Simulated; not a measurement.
# Zn2ORb4, RPBE: a self-consistent calculation at fixed positions

Program: an electronic-structure code (development build), plane waves with its own PAW datasets. The cell is a known structure type with other elements put in, at an estimated volume. It was generated, and needn't be a real material.

## Input

Lengths are in Å, energies in eV and positions fractional. Keys for the starting density, mixing and convergence are left out.

```yaml
crystal:
  lattice:
    - [0.0, 5.176358, 0.0]
    - [5.176358, 0.0, 0.0]
    - [2.588179, 2.588179, -8.200972]
  atoms:
    - { symbol: Zn, position: [0.35614, 0.35614, 0.28772] }
    - { symbol: Zn, position: [0.64386, 0.64386, 0.71228] }
    - { symbol: O, position: [0.0, 0.0, 0.0] }
    - { symbol: Rb, position: [0.15489, 0.15489, 0.69022] }
    - { symbol: Rb, position: [0.84511, 0.84511, 0.30978] }
    - { symbol: Rb, position: [0.5, 0.0, 0.0] }
    - { symbol: Rb, position: [0.0, 0.5, 0.0] }
kpoints:
  mp_grid: { grid: [4, 4, 3], shift: [0.0, 0.0, 0.5] }
magnetization:
  spin_polarized: false
scf:
  occupations: { method: methfessel_paxton, width: 0.0489 }
  lower_state_search: "off"
hamiltonian:
  pseudopotentials: { kind: paw }
  xc: rpbe
basis:
  ecutwfc: 420
```

## Result

- Free energy: -20312.0888 eV per cell, -2901.7270 eV per atom (its zero depends on the PAW datasets)
- Energy extrapolated to zero smearing: -20312.0885 eV per cell
- Valence electrons: 66
- k-points at the start of the run: 17
- Spin: not polarised

Electrons near each atom are the smooth valence density's integral over a sphere (radii in Å: Zn 1.40, O 0.95, Rb 1.40). The spheres may overlap, only waves up to 11 Å⁻¹ are summed, and the values aren't ionic charges.

| Atom | Electrons |
|---|---|
| Zn 1 | 10.96 |
| Zn 2 | 10.96 |
| O 3 | 5.64 |
| Rb 4 | 7.53 |
| Rb 5 | 7.53 |
| Rb 6 | 7.53 |
| Rb 7 | 7.53 |

Long-wave Fourier components of the smooth valence density, as its integral over the cell times exp(-iG·r), in electrons:

| h k l | d, Å | Re | Im |
|---|---|---|---|
| 0 0 1 | 8.201 | 10.7 | 0.00 |
| 0 1 0 | 4.936 | 0.27 | 0.00 |
| 0 1 1 | 4.936 | 0.28 | 0.00 |
| 1 0 0 | 4.936 | 0.27 | 0.00 |
| 1 0 1 | 4.936 | 0.28 | 0.00 |
| 0 0 2 | 4.101 | -8.52 | 0.00 |
| 0 1 2 | 3.759 | 12.1 | 0.00 |
| 0 1 -1 | 3.759 | 12.1 | 0.00 |
| 1 0 2 | 3.759 | 12.1 | 0.00 |
| 1 0 -1 | 3.759 | 12.1 | 0.00 |
| 1 1 1 | 3.660 | 23.8 | 0.00 |
| 1 -1 0 | 3.660 | 23.8 | 0.00 |
| 1 1 0 | 3.342 | -12.1 | 0.00 |
| 1 1 2 | 3.342 | -12.1 | 0.00 |

This state isn't known to be the ground state.
